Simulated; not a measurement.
# S6Ga10, PBE: a self-consistent calculation at fixed positions

Program: an electronic-structure code (development build), plane waves with its own PAW datasets. The cell is a known structure type with other elements put in, then strained and with its atoms displaced. It was generated, and needn't be a real material.

## Input

Lengths are in Å, energies in eV and positions fractional. Keys for the starting density, mixing and convergence are left out.

```yaml
crystal:
  lattice:
    - [-3.970555, 3.796729, 5.130287]
    - [3.724266, -3.946704, 5.062142]
    - [3.877737, 3.853886, -5.236398]
  atoms:
    - { symbol: S, position: [0.839954, 0.329178, 0.153959] }
    - { symbol: S, position: [0.321626, 0.154401, 0.492804] }
    - { symbol: S, position: [0.133962, 0.645085, 0.786338] }
    - { symbol: S, position: [0.6766, 0.861165, 0.511069] }
    - { symbol: S, position: [0.264371, 0.262384, 0.992201] }
    - { symbol: S, position: [0.739021, 0.729083, 0.989048] }
    - { symbol: Ga, position: [0.778814, 0.298424, 0.791539] }
    - { symbol: Ga, position: [0.307818, 0.533385, 0.516622] }
    - { symbol: Ga, position: [0.570482, 0.038736, 0.252551] }
    - { symbol: Ga, position: [0.032989, 0.801941, 0.490343] }
    - { symbol: Ga, position: [0.695785, 0.491717, 0.50812] }
    - { symbol: Ga, position: [0.213197, 0.692368, 0.205276] }
    - { symbol: Ga, position: [0.970565, 0.182263, 0.474181] }
    - { symbol: Ga, position: [0.454341, 0.977693, 0.755144] }
    - { symbol: Ga, position: [0.991695, 0.991039, 0.009453] }
    - { symbol: Ga, position: [0.450746, 0.473929, 0.972852] }
kpoints:
  mp_grid: { grid: [3, 3, 4], shift: [0.0, 0.0, 0.5] }
magnetization:
  spin_polarized: false
scf:
  occupations: { method: fermi_dirac, width: 0.0595 }
  lower_state_search: "off"
hamiltonian:
  pseudopotentials: { kind: paw }
  xc: pbe
basis:
  ecutwfc: 420
```

## Result

- Free energy: -43243.9183 eV per cell, -2702.7449 eV per atom (its zero depends on the PAW datasets)
- Energy extrapolated to zero smearing: -43243.8975 eV per cell
- Valence electrons: 166
- k-points at the start of the run: 18
- Spin: not polarised

Electrons near each atom are the smooth valence density's integral over a sphere (radii in Å: S 1.32, Ga 1.40). The spheres may overlap, only waves up to 11 Å⁻¹ are summed, and the values aren't ionic charges.

| Atom | Electrons |
|---|---|
| S 1 | 5.26 |
| S 2 | 5.27 |
| S 3 | 5.22 |
| S 4 | 5.22 |
| S 5 | 5.34 |
| S 6 | 5.22 |
| Ga 7 | 11.86 |
| Ga 8 | 11.79 |
| Ga 9 | 11.85 |
| Ga 10 | 11.78 |
| Ga 11 | 11.76 |
| Ga 12 | 11.73 |
| Ga 13 | 11.90 |
| Ga 14 | 11.90 |
| Ga 15 | 11.78 |
| Ga 16 | 12.02 |

Long-wave Fourier components of the smooth valence density, as its integral over the cell times exp(-iG·r), in electrons:

| h k l | d, Å | Re | Im |
|---|---|---|---|
| 1 0 -1 | 6.231 | -1.25 | 4.42 |
| 0 1 -1 | 6.202 | -4.05 | 0.96 |
| 1 0 0 | 6.029 | -0.77 | -0.79 |
| 0 1 0 | 5.953 | 0.45 | -1.14 |
| 1 -1 0 | 5.458 | -9.10 | 2.23 |
| 0 0 1 | 5.321 | -12.6 | 1.90 |
| 1 1 -1 | 5.090 | -8.28 | 6.96 |
| 1 -1 1 | 3.823 | 13.8 | 1.75 |
| 1 -1 -1 | 3.797 | 1.37 | 0.38 |
| 1 1 -2 | 3.781 | 23.1 | 0.53 |
| 2 0 -1 | 3.747 | 22.1 | 8.54 |
| 0 2 -1 | 3.698 | 19.4 | 4.42 |
| 1 1 0 | 3.583 | 27.7 | 8.74 |
| 2 -1 -1 | 3.285 | -16.8 | -4.49 |

This state isn't known to be the ground state.
